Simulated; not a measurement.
# Rb2Cl6Pt, PBE: a self-consistent calculation at fixed positions

Program: an electronic-structure code (development build), plane waves with its own PAW datasets. The cell is a crystal's, with a point defect. It was generated, and needn't be a real material.

## Input

Lengths are in Å, energies in eV and positions fractional. Keys for the starting density, mixing and convergence are left out.

```yaml
crystal:
  lattice:
    - [0.012126, 5.011684, 4.967689]
    - [5.040167, -0.019094, 4.998909]
    - [5.027065, 5.029802, -0.005992]
  atoms:
    - { symbol: Rb, position: [0.259958, 0.24316, 0.24981] }
    - { symbol: Rb, position: [0.731435, 0.776896, 0.764185] }
    - { symbol: Cl, position: [0.005953, 0.003404, 0.002556] }
    - { symbol: Cl, position: [0.785818, 0.25342, 0.185342] }
    - { symbol: Cl, position: [0.232852, 0.773936, 0.229234] }
    - { symbol: Cl, position: [0.286049, 0.731169, 0.739608] }
    - { symbol: Cl, position: [0.696553, 0.288057, 0.808373] }
    - { symbol: Cl, position: [0.26988, 0.243244, 0.763572] }
    - { symbol: Pt, position: [0.751582, 0.774863, 0.276369] }
kpoints:
  mp_grid: { grid: [3, 3, 3], shift: [0.5, 0.0, 0.0] }
magnetization:
  spin_polarized: false
scf:
  occupations: { method: gaussian, width: 0.224 }
  lower_state_search: "off"
hamiltonian:
  pseudopotentials: { kind: paw }
  xc: pbe
basis:
  ecutwfc: 420
```

## Result

- Free energy: -25536.5567 eV per cell, -2837.3952 eV per atom (its zero depends on the PAW datasets)
- Energy extrapolated to zero smearing: -25536.4930 eV per cell
- Valence electrons: 78
- k-points at the start of the run: 14
- Spin: not polarised

Electrons near each atom are the smooth valence density's integral over a sphere (radii in Å: Rb 1.40, Cl 1.28, Pt 1.40). The spheres may overlap, only waves up to 11 Å⁻¹ are summed, and the values aren't ionic charges.

| Atom | Electrons |
|---|---|
| Rb 1 | 7.45 |
| Rb 2 | 7.45 |
| Cl 3 | 6.15 |
| Cl 4 | 6.16 |
| Cl 5 | 6.12 |
| Cl 6 | 6.07 |
| Cl 7 | 6.09 |
| Cl 8 | 6.16 |
| Pt 9 | 16.66 |

Long-wave Fourier components of the smooth valence density, as its integral over the cell times exp(-iG·r), in electrons:

| h k l | d, Å | Re | Im |
|---|---|---|---|
| 0 1 0 | 5.815 | 8.43 | 9.29 |
| 0 0 1 | 5.795 | 8.95 | -9.27 |
| 1 1 1 | 5.785 | 12.0 | 8.49 |
| 1 0 0 | 5.767 | 2.41 | 9.08 |
| 1 0 1 | 5.030 | 12.2 | -4.83 |
| 0 1 1 | 5.027 | 11.6 | -10.1 |
| 1 1 0 | 4.986 | -6.38 | 1.57 |
| 1 -1 0 | 3.556 | 14.3 | 0.77 |
| 1 1 2 | 3.556 | 13.5 | -9.28 |
| 0 1 -1 | 3.554 | -3.03 | -1.64 |
| 1 2 1 | 3.549 | -2.07 | 1.47 |
| 1 0 -1 | 3.531 | -2.85 | 5.35 |
| 2 1 1 | 3.528 | -2.08 | 2.05 |
| 1 -1 1 | 3.038 | 0.56 | -7.87 |

This state isn't known to be the ground state.
